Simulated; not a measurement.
# Se4Be2, r2SCAN: a self-consistent calculation at fixed positions

Program: an electronic-structure code (development build), plane waves with its own PAW datasets. The cell is a known structure type with other elements put in, at an estimated volume. It was generated, and needn't be a real material.

## Input

Lengths are in Å, energies in eV and positions fractional. Keys for the starting density, mixing and convergence are left out.

```yaml
crystal:
  lattice:
    - [0.0, 0.0, 5.157862]
    - [5.182056, 0.0, 0.0]
    - [2.591028, 4.841021, -2.578931]
  atoms:
    - { symbol: Se, position: [0.11501, 0.09919, 0.23002] }
    - { symbol: Se, position: [0.88499, 0.90081, 0.76998] }
    - { symbol: Se, position: [0.38499, 0.32921, 0.76998] }
    - { symbol: Se, position: [0.61501, 0.67079, 0.23002] }
    - { symbol: Be, position: [0.25, 0.0, 0.0] }
    - { symbol: Be, position: [0.75, 0.0, 0.0] }
kpoints:
  mp_grid: { grid: [4, 4, 4], shift: [0.0, 0.0, 0.5] }
magnetization:
  spin_polarized: false
scf:
  occupations: { method: fermi_dirac }
  lower_state_search: "off"
hamiltonian:
  pseudopotentials: { kind: paw }
  xc: r2scan
basis:
  ecutwfc: 500
```

## Result

- Free energy: -22098.1682 eV per cell, -3683.0280 eV per atom (its zero depends on the PAW datasets)
- Energy extrapolated to zero smearing: -22098.0758 eV per cell
- Valence electrons: 68
- k-points at the start of the run: 17
- Spin: not polarised

Electrons near each atom are the smooth valence density's integral over a sphere (radii in Å: Se 1.40, Be 1.31). The spheres may overlap, only waves up to 11 Å⁻¹ are summed, and the values aren't ionic charges.

| Atom | Electrons |
|---|---|
| Se 1 | 15.02 |
| Se 2 | 15.02 |
| Se 3 | 15.02 |
| Se 4 | 15.02 |
| Be 5 | 3.15 |
| Be 6 | 3.15 |

Long-wave Fourier components of the smooth valence density, as its integral over the cell times exp(-iG·r), in electrons:

| h k l | d, Å | Re | Im |
|---|---|---|---|
| 0 0 1 | 4.841 | 9.28 | 0.00 |
| 0 1 0 | 4.569 | 11.3 | 0.00 |
| 0 1 1 | 4.569 | 11.3 | 0.00 |
| 1 1 1 | 2.917 | -41.2 | 0.00 |
| 1 1 -1 | 2.917 | 41.2 | 0.00 |
| 1 -1 0 | 2.917 | 41.2 | 0.00 |
| 1 -1 -2 | 2.917 | -41.2 | 0.00 |
| 0 1 2 | 2.740 | -4.10 | 0.00 |
| 0 1 -1 | 2.740 | -4.10 | 0.00 |
| 0 2 1 | 2.591 | -34.4 | 0.00 |
| 2 0 -1 | 2.579 | 38.1 | 0.00 |
| 0 0 2 | 2.421 | -35.3 | 0.00 |
| 0 2 0 | 2.284 | -3.50 | 0.00 |
| 0 2 2 | 2.284 | -3.50 | 0.00 |

This state isn't known to be the ground state.
